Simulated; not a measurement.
# RbN3NbGa4, a composed functional: a self-consistent calculation at fixed positions

Program: an electronic-structure code (development build), plane waves with its own PAW datasets. The cell is a stack of two films. It was generated, and needn't be a real material.

## Input

Lengths are in Å, energies in eV and positions fractional. Keys for the starting density, mixing and convergence are left out.

```yaml
crystal:
  lattice:
    - [4.358813, -0.003678, -0.008783]
    - [-0.003678, 4.345757, 0.002776]
    - [-0.019588, 0.006191, 9.723907]
  atoms:
    - { symbol: Rb, position: [0.893998, 0.99704, 0.268247] }
    - { symbol: "N", position: [0.39957, 0.44686, 0.05544] }
    - { symbol: "N", position: [0.391434, 0.478403, 0.17705] }
    - { symbol: "N", position: [0.362071, 0.484104, 0.347267] }
    - { symbol: Nb, position: [0.641055, 0.978398, 0.911536] }
    - { symbol: Ga, position: [0.63855, 0.982328, 0.534961] }
    - { symbol: Ga, position: [0.135618, 0.479408, 0.781606] }
    - { symbol: Ga, position: [0.151304, 0.9632, 0.646565] }
    - { symbol: Ga, position: [0.678301, 0.500201, 0.643564] }
kpoints:
  mp_grid: { grid: [4, 4, 2], shift: [0.5, 0.5, 0.5] }
magnetization:
  spin_polarized: false
scf:
  occupations: { method: fermi_dirac }
  lower_state_search: "off"
hamiltonian:
  pseudopotentials: { kind: paw }
  xc: { exchange: b88, correlation: lyp }
basis:
  ecutwfc: 420
```

## Result

- Free energy: -24164.2288 eV per cell, -2684.9143 eV per atom (its zero depends on the PAW datasets)
- Energy extrapolated to zero smearing: -24164.1002 eV per cell
- Valence electrons: 89
- k-points at the start of the run: 16
- Spin: not polarised

Electrons near each atom are the smooth valence density's integral over a sphere (radii in Å: Rb 1.40, N 1.02, Nb 1.40, Ga 1.40). The spheres may overlap, only waves up to 11 Å⁻¹ are summed, and the values aren't ionic charges.

| Atom | Electrons |
|---|---|
| Rb 1 | 7.50 |
| N 2 | 5.33 |
| N 3 | 5.41 |
| N 4 | 4.42 |
| Nb 5 | 10.91 |
| Ga 6 | 12.26 |
| Ga 7 | 12.09 |
| Ga 8 | 12.20 |
| Ga 9 | 12.20 |

Long-wave Fourier components of the smooth valence density, as its integral over the cell times exp(-iG·r), in electrons:

| h k l | d, Å | Re | Im |
|---|---|---|---|
| 0 0 1 | 9.724 | -11.8 | 23.0 |
| 0 0 2 | 4.862 | -8.40 | -13.3 |
| 1 0 0 | 4.359 | -8.49 | 3.69 |
| 0 1 0 | 4.346 | 2.78 | 1.31 |
| 1 0 -1 | 3.983 | -0.58 | -11.3 |
| 1 0 1 | 3.971 | -1.19 | -1.07 |
| 0 1 1 | 3.969 | -10.6 | -3.96 |
| 0 1 -1 | 3.966 | -5.42 | -2.18 |
| 1 0 -2 | 3.252 | -17.6 | 11.5 |
| 0 1 2 | 3.242 | 17.7 | 2.97 |
| 0 0 3 | 3.241 | 7.33 | 13.8 |
| 1 0 2 | 3.239 | -16.5 | 15.7 |
| 0 1 -2 | 3.238 | 15.0 | -0.32 |
| 1 -1 0 | 3.080 | 5.51 | 12.0 |

This state isn't known to be the ground state.
